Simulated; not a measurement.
# GaCeCu2, PBE: a self-consistent calculation at fixed positions

Program: an electronic-structure code (development build), plane waves with its own PAW datasets. The cell is a known structure type with other elements put in, then strained and with its atoms displaced. It was generated, and needn't be a real material.

## Input

Lengths are in Å, energies in eV and positions fractional. Keys for the starting density, mixing and convergence are left out.

```yaml
crystal:
  lattice:
    - [-0.006059, 3.297263, 3.246705]
    - [3.28621, -0.012213, 3.25286]
    - [3.323082, 3.340289, -0.049085]
  atoms:
    - { symbol: Ga, position: [0.501174, 0.480324, 0.498287] }
    - { symbol: Ce, position: [0.991913, 0.024335, 0.992607] }
    - { symbol: Cu, position: [0.295168, 0.251517, 0.224936] }
    - { symbol: Cu, position: [0.778652, 0.728257, 0.748762] }
kpoints:
  mp_grid: { grid: [5, 5, 5], shift: [0.0, 0.0, 0.0] }
magnetization:
  spin_polarized: false
scf:
  occupations: { method: fermi_dirac }
  lower_state_search: "off"
hamiltonian:
  pseudopotentials: { kind: paw }
  xc: pbe
basis:
  ecutwfc: 420
```

## Result

- Free energy: -23609.8839 eV per cell, -5902.4710 eV per atom (its zero depends on the PAW datasets)
- Energy extrapolated to zero smearing: -23609.8086 eV per cell
- Valence electrons: 63
- k-points at the start of the run: 63
- Spin: not polarised

Electrons near each atom are the smooth valence density's integral over a sphere (radii in Å: Ga 1.40, Ce 1.40, Cu 1.40). The spheres may overlap, only waves up to 11 Å⁻¹ are summed, and the values aren't ionic charges.

| Atom | Electrons |
|---|---|
| Ga 1 | 11.93 |
| Ce 2 | 9.45 |
| Cu 3 | 18.51 |
| Cu 4 | 18.49 |

Long-wave Fourier components of the smooth valence density, as its integral over the cell times exp(-iG·r), in electrons:

| h k l | d, Å | Re | Im |
|---|---|---|---|
| 0 0 1 | 3.863 | -1.37 | 0.39 |
| 0 1 0 | 3.806 | -6.14 | -2.40 |
| 1 0 0 | 3.796 | -5.44 | 0.79 |
| 1 1 1 | 3.787 | -2.16 | -1.78 |
| 1 0 1 | 3.324 | -15.2 | 5.11 |
| 0 1 1 | 3.307 | -15.3 | -3.73 |
| 1 1 0 | 3.274 | -15.0 | 5.61 |
| 1 1 2 | 2.355 | 35.8 | 0.96 |
| 0 1 -1 | 2.352 | 35.5 | -0.11 |
| 1 0 -1 | 2.342 | 34.3 | -7.94 |
| 1 -1 0 | 2.334 | 34.4 | -7.90 |
| 2 1 1 | 2.313 | 33.9 | -6.94 |
| 1 2 1 | 2.312 | 34.9 | 0.84 |
| 1 0 2 | 2.018 | -7.63 | 0.29 |

This state isn't known to be the ground state.
